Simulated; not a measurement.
# I6Si2Ga, r2SCAN: a self-consistent calculation at fixed positions

Program: an electronic-structure code (development build), plane waves with its own PAW datasets. The cell is a crystal's, with a point defect. It was generated, and needn't be a real material.

## Input

Lengths are in Å, energies in eV and positions fractional. Keys for the starting density, mixing and convergence are left out.

```yaml
crystal:
  lattice:
    - [7.266245, 0.039311, -0.040395]
    - [-3.599079, 6.248552, 0.045986]
    - [-3.663514, 2.100516, 7.636481]
  atoms:
    - { symbol: I, position: [0.779523, 0.92325, 0.274421] }
    - { symbol: I, position: [0.081778, 0.600277, 0.23794] }
    - { symbol: I, position: [0.420551, 0.250054, 0.255231] }
    - { symbol: I, position: [0.233808, 0.078948, 0.748312] }
    - { symbol: I, position: [0.907984, 0.400871, 0.744307] }
    - { symbol: I, position: [0.581348, 0.754848, 0.72677] }
    - { symbol: Si, position: [0.070525, 0.978329, 0.152456] }
    - { symbol: Si, position: [0.9353, 0.047741, 0.832666] }
    - { symbol: Ga, position: [0.288712, 0.691145, 0.992835] }
kpoints:
  mp_grid: { grid: [3, 3, 3], shift: [0.0, 0.0, 0.5] }
magnetization:
  spin_polarized: false
scf:
  occupations: { method: fermi_dirac }
  lower_state_search: "off"
hamiltonian:
  pseudopotentials: { kind: paw }
  xc: r2scan
basis:
  ecutwfc: 500
```

## Result

- Free energy: -50237.6452 eV per cell, -5581.9606 eV per atom (its zero depends on the PAW datasets)
- Energy extrapolated to zero smearing: -50237.5821 eV per cell
- Valence electrons: 123
- k-points at the start of the run: 14
- Spin: not polarised

Electrons near each atom are the smooth valence density's integral over a sphere (radii in Å: I 1.40, Si 1.40, Ga 1.40). The spheres may overlap, only waves up to 11 Å⁻¹ are summed, and the values aren't ionic charges.

| Atom | Electrons |
|---|---|
| I 1 | 15.09 |
| I 2 | 15.12 |
| I 3 | 15.14 |
| I 4 | 15.15 |
| I 5 | 15.15 |
| I 6 | 15.11 |
| Si 7 | 3.39 |
| Si 8 | 3.48 |
| Ga 9 | 11.73 |

Long-wave Fourier components of the smooth valence density, as its integral over the cell times exp(-iG·r), in electrons:

| h k l | d, Å | Re | Im |
|---|---|---|---|
| 0 0 1 | 7.607 | 10.8 | 0.74 |
| 1 0 0 | 6.079 | 5.83 | -10.5 |
| 1 -1 -1 | 6.055 | -2.57 | 5.10 |
| 0 1 0 | 6.031 | 3.83 | 10.3 |
| 1 0 -1 | 5.539 | 3.89 | -13.3 |
| 0 1 1 | 5.513 | -1.88 | 8.97 |
| 1 -1 0 | 5.455 | -3.18 | 5.37 |
| 1 -1 -2 | 4.245 | -8.95 | 5.15 |
| 1 0 1 | 4.222 | 0.12 | -14.7 |
| 0 1 -1 | 4.202 | -5.82 | 7.95 |
| 0 0 2 | 3.804 | -61.9 | -1.17 |
| 1 0 -2 | 3.709 | -4.30 | -10.0 |
| 0 1 2 | 3.704 | -3.85 | 14.8 |
| 1 -1 1 | 3.664 | -14.8 | 1.82 |

This state isn't known to be the ground state.
